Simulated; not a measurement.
# Ag2Se4Ga2, LDA with spin-orbit coupling: a self-consistent calculation at fixed positions

Program: an electronic-structure code (development build), plane waves with its own PAW datasets. The cell is a known structure type with other elements put in, at an estimated volume. It was generated, and needn't be a real material.

## Input

Lengths are in Å, energies in eV and positions fractional. Keys for the starting density, mixing and convergence are left out.

```yaml
crystal:
  lattice:
    - [0.0, 6.102979, 0.0]
    - [6.102979, 0.0, 0.0]
    - [3.051489, 3.051489, -5.507641]
  atoms:
    - { symbol: Ag, position: [0.0, 0.0, 0.0] }
    - { symbol: Ag, position: [0.75, 0.25, 0.5] }
    - { symbol: Se, position: [0.375, 0.395, 0.75] }
    - { symbol: Se, position: [0.605, 0.125, 0.25] }
    - { symbol: Se, position: [0.875, 0.855, 0.75] }
    - { symbol: Se, position: [0.145, 0.625, 0.25] }
    - { symbol: Ga, position: [0.5, 0.5, 0.0] }
    - { symbol: Ga, position: [0.25, 0.75, 0.5] }
kpoints:
  mp_grid: { grid: [4, 4, 3], shift: [0.5, 0.5, 0.5] }
magnetization:
  noncollinear: true
  spin_orbit: true
scf:
  occupations: { method: fermi_dirac, width: 0.0167 }
hamiltonian:
  pseudopotentials: { kind: paw_fr }
  xc: lda
basis:
  ecutwfc: 420
```

## Result

- Free energy: -43871.4549 eV per cell, -5483.9319 eV per atom (its zero depends on the PAW datasets)
- Energy extrapolated to zero smearing: -43871.4549 eV per cell
- Valence electrons: 128
- k-points at the start of the run: 16
- Spin: spinor wavefunctions, with every site's spin moment under 0.01 μB

Electrons near each atom are the smooth valence density's integral over a sphere (radii in Å: Ag 1.40, Se 1.40, Ga 1.40). The spheres may overlap, only waves up to 11 Å⁻¹ are summed, and the values aren't ionic charges.

| Atom | Electrons |
|---|---|
| Ag 1 | 18.07 |
| Ag 2 | 18.07 |
| Se 3 | 15.05 |
| Se 4 | 15.05 |
| Se 5 | 15.05 |
| Se 6 | 15.05 |
| Ga 7 | 12.03 |
| Ga 8 | 12.03 |

Long-wave Fourier components of the smooth valence density, as its integral over the cell times exp(-iG·r), in electrons:

| h k l | d, Å | Re | Im |
|---|---|---|---|
| 0 1 1 | 5.338 | 2.79 | 2.79 |
| 1 0 1 | 5.338 | 2.79 | -2.79 |
| 0 1 0 | 5.338 | 2.79 | -2.79 |
| 1 0 0 | 5.338 | 2.79 | 2.79 |
| 1 -1 1 | 3.397 | 46.5 | 46.4 |
| 1 -1 -1 | 3.397 | 46.5 | -46.4 |
| 1 1 0 | 3.397 | 46.5 | 46.4 |
| 1 1 2 | 3.397 | 46.5 | -46.4 |
| 0 1 2 | 3.146 | 5.86 | -5.86 |
| 0 1 -1 | 3.146 | 5.86 | 5.86 |
| 1 0 2 | 3.146 | 5.86 | 5.86 |
| 1 0 -1 | 3.146 | 5.86 | -5.86 |
| 0 2 1 | 3.051 | 0.50 | 0.00 |
| 2 0 1 | 3.051 | 0.50 | 0.00 |

This state isn't known to be the ground state.
